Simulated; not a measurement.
# La3Re, r2SCAN: a self-consistent calculation at fixed positions

Program: an electronic-structure code (development build), plane waves with its own PAW datasets. The cell is a known structure type with other elements put in, at an estimated volume. It was generated, and needn't be a real material.

## Input

Lengths are in Å, energies in eV and positions fractional. Keys for the starting density, mixing and convergence are left out.

```yaml
crystal:
  lattice:
    - [4.799206, 0.0, 0.0]
    - [0.0, 4.799206, 0.0]
    - [0.0, 0.0, 4.799206]
  atoms:
    - { symbol: La, position: [0.0, 0.5, 0.5] }
    - { symbol: La, position: [0.5, 0.0, 0.5] }
    - { symbol: La, position: [0.5, 0.5, 0.0] }
    - { symbol: Re, position: [0.0, 0.0, 0.0] }
kpoints:
  mp_grid: { grid: [4, 4, 4], shift: [0.0, 0.0, 0.0] }
magnetization:
  spin_polarized: false
scf:
  occupations: { method: fermi_dirac, width: 0.0104 }
  lower_state_search: "off"
hamiltonian:
  pseudopotentials: { kind: paw }
  xc: r2scan
basis:
  ecutwfc: 500
```

## Result

- Free energy: -29672.7197 eV per cell, -7418.1799 eV per atom (its zero depends on the PAW datasets)
- Energy extrapolated to zero smearing: -29672.7164 eV per cell
- Valence electrons: 48
- k-points at the start of the run: 10
- Spin: not polarised

Electrons near each atom are the smooth valence density's integral over a sphere (radii in Å: La 1.40, Re 1.40). The spheres may overlap, only waves up to 11 Å⁻¹ are summed, and the values aren't ionic charges.

| Atom | Electrons |
|---|---|
| La 1 | 8.38 |
| La 2 | 8.38 |
| La 3 | 8.38 |
| Re 4 | 13.39 |

Long-wave Fourier components of the smooth valence density, as its integral over the cell times exp(-iG·r), in electrons:

| h k l | d, Å | Re | Im |
|---|---|---|---|
| 0 0 1 | 4.799 | 4.71 | 0.00 |
| 0 1 0 | 4.799 | 4.71 | 0.00 |
| 1 0 0 | 4.799 | 4.71 | 0.00 |
| 0 1 1 | 3.394 | 4.53 | 0.00 |
| 0 1 -1 | 3.394 | 4.53 | 0.00 |
| 1 0 1 | 3.394 | 4.53 | 0.00 |
| 1 0 -1 | 3.394 | 4.53 | 0.00 |
| 1 1 0 | 3.394 | 4.53 | 0.00 |
| 1 -1 0 | 3.394 | 4.53 | 0.00 |
| 1 1 1 | 2.771 | 17.6 | 0.00 |
| 1 1 -1 | 2.771 | 17.6 | 0.00 |
| 1 -1 1 | 2.771 | 17.6 | 0.00 |
| 1 -1 -1 | 2.771 | 17.6 | 0.00 |
| 0 0 2 | 2.400 | 13.6 | 0.00 |

This state isn't known to be the ground state.
